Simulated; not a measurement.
# RbNbO3, ωPBEh: a self-consistent calculation at fixed positions

Program: an electronic-structure code (development build), plane waves with its own PAW datasets. The cell is strained, with displaced atoms. It was generated, and needn't be a real material.

## Input

Lengths are in Å, energies in eV and positions fractional. Keys for the starting density, mixing and convergence are left out.

```yaml
crystal:
  lattice:
    - [4.006822, 0.008876, -0.000266]
    - [0.008876, 3.997919, 0.004843]
    - [-0.000286, 0.005214, 4.297287]
  atoms:
    - { symbol: Rb, position: [0.000319, 0.988153, 0.005501], spin: 0.0 }
    - { symbol: Nb, position: [0.490467, 0.498603, 0.496533], spin: 1.0 }
    - { symbol: O, position: [0.460682, 0.466228, 0.988755], spin: 0.0 }
    - { symbol: O, position: [0.477892, 0.984007, 0.453509], spin: 0.0 }
    - { symbol: O, position: [0.003821, 0.486387, 0.46028], spin: 0.0 }
kpoints:
  mp_grid: { grid: [3, 3, 3], shift: [0, 0, 0] }
magnetization:
  spin_polarized: true
scf:
  occupations: { method: fermi_dirac }
hamiltonian:
  pseudopotentials: { kind: paw }
  xc: wpbeh
basis:
  ecutwfc: 420
```

## Result

The hybrid ran on the mesh above. Its free energy and density were then corrected to a 5×5×4 mesh, by adding the change that a PBE run showed between the two meshes.

- Free energy: -9528.7276 eV per cell, -1905.7455 eV per atom (its zero depends on the PAW datasets)
- Valence electrons: 40
- k-points at the start of the run: 14
- Spin: collinear, with every site's spin moment under 0.01 μB

Electrons near each atom are the smooth valence density's integral over a sphere (radii in Å: Rb 1.40, Nb 1.40, O 0.95). The spheres may overlap, only waves up to 11 Å⁻¹ are summed, and the values aren't ionic charges.

| Atom | Electrons |
|---|---|
| Rb 1 | 7.57 |
| Nb 2 | 11.51 |
| O 3 | 5.67 |
| O 4 | 5.77 |
| O 5 | 5.77 |

Long-wave Fourier components of the smooth valence density, as the integral over the cell of the density times exp(-iG·r), in electrons:

| h k l | d, Å | Re | Im |
|---|---|---|---|
| 0 0 1 | 4.297 | -7.70 | -2.86 |
| 1 0 0 | 4.007 | -7.70 | -2.65 |
| 0 1 0 | 3.998 | -7.82 | -0.65 |
| 1 0 -1 | 2.931 | 6.08 | 0.15 |
| 0 1 1 | 2.931 | 6.18 | -1.16 |
| 1 0 1 | 2.930 | 5.82 | -0.15 |
| 0 1 -1 | 2.924 | 5.93 | -0.16 |
| 1 1 0 | 2.836 | 5.27 | 1.33 |
| 1 -1 0 | 2.824 | 5.58 | 0.52 |
| 1 1 1 | 2.369 | 7.95 | 4.60 |
| 1 1 -1 | 2.365 | 8.77 | 0.59 |
| 1 -1 -1 | 2.362 | 8.74 | -2.67 |
| 1 -1 1 | 2.358 | 8.83 | 1.43 |
| 0 0 2 | 2.149 | 15.6 | 3.99 |

This state isn't known to be the ground state.
